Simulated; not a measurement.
# NiO2H2, PBE: a self-consistent calculation at fixed positions

Program: an electronic-structure code (development build), plane waves with its own PAW datasets. The cell is strained, with displaced atoms. It was generated, and needn't be a real material.

## Input

Lengths are in Å, energies in eV and positions fractional. Keys for the starting density, mixing and convergence are left out.

```yaml
crystal:
  lattice:
    - [3.126545, -0.037608, -0.034075]
    - [-1.595842, 2.719204, 0.064595]
    - [-0.050196, 0.080894, 4.520103]
  atoms:
    - { symbol: Ni, position: [0.014684, 0.998598, 4.1e-05] }
    - { symbol: O, position: [0.322671, 0.655389, 0.229751] }
    - { symbol: O, position: [0.641987, 0.319805, 0.785245] }
    - { symbol: H, position: [0.346502, 0.683362, 0.449379] }
    - { symbol: H, position: [0.670178, 0.328999, 0.540705] }
kpoints:
  mp_grid: { grid: [7, 7, 4], shift: [0.5, 0.0, 0.0] }
magnetization:
  spin_polarized: false
scf:
  occupations: { method: fermi_dirac }
  lower_state_search: "off"
hamiltonian:
  pseudopotentials: { kind: paw }
  xc: pbe
basis:
  ecutwfc: 420
```

## Result

- Free energy: -7004.4487 eV per cell, -1400.8897 eV per atom (its zero depends on the PAW datasets)
- Energy extrapolated to zero smearing: -7004.3821 eV per cell
- Valence electrons: 32
- k-points at the start of the run: 99
- Spin: not polarised

Electrons near each atom are the smooth valence density's integral over a sphere (radii in Å: Ni 1.38, O 0.95, H 0.66). The spheres may overlap, only waves up to 11 Å⁻¹ are summed, and the values aren't ionic charges.

| Atom | Electrons |
|---|---|
| Ni 1 | 17.81 |
| O 2 | 5.80 |
| O 3 | 5.72 |
| H 4 | 0.98 |
| H 5 | 0.77 |

Long-wave Fourier components of the smooth valence density, as its integral over the cell times exp(-iG·r), in electrons:

| h k l | d, Å | Re | Im |
|---|---|---|---|
| 0 0 1 | 4.517 | 16.1 | -0.15 |
| 1 -1 0 | 2.733 | 8.49 | -1.40 |
| 0 1 0 | 2.699 | 8.39 | -0.17 |
| 1 0 0 | 2.677 | 7.90 | -1.66 |
| 1 -1 -1 | 2.377 | 5.07 | -1.79 |
| 0 1 1 | 2.353 | 18.0 | 0.28 |
| 1 0 -1 | 2.304 | 17.4 | -0.30 |
| 1 0 1 | 2.302 | 5.24 | -1.48 |
| 1 -1 1 | 2.301 | 17.8 | -1.24 |
| 0 1 -1 | 2.282 | 5.14 | -0.74 |
| 0 0 2 | 2.259 | 5.49 | 0.67 |
| 1 -1 -2 | 1.773 | 10.2 | -0.87 |
| 0 1 2 | 1.763 | 12.6 | -0.01 |
| 1 0 -2 | 1.727 | 12.4 | -0.02 |

This state isn't known to be the ground state.
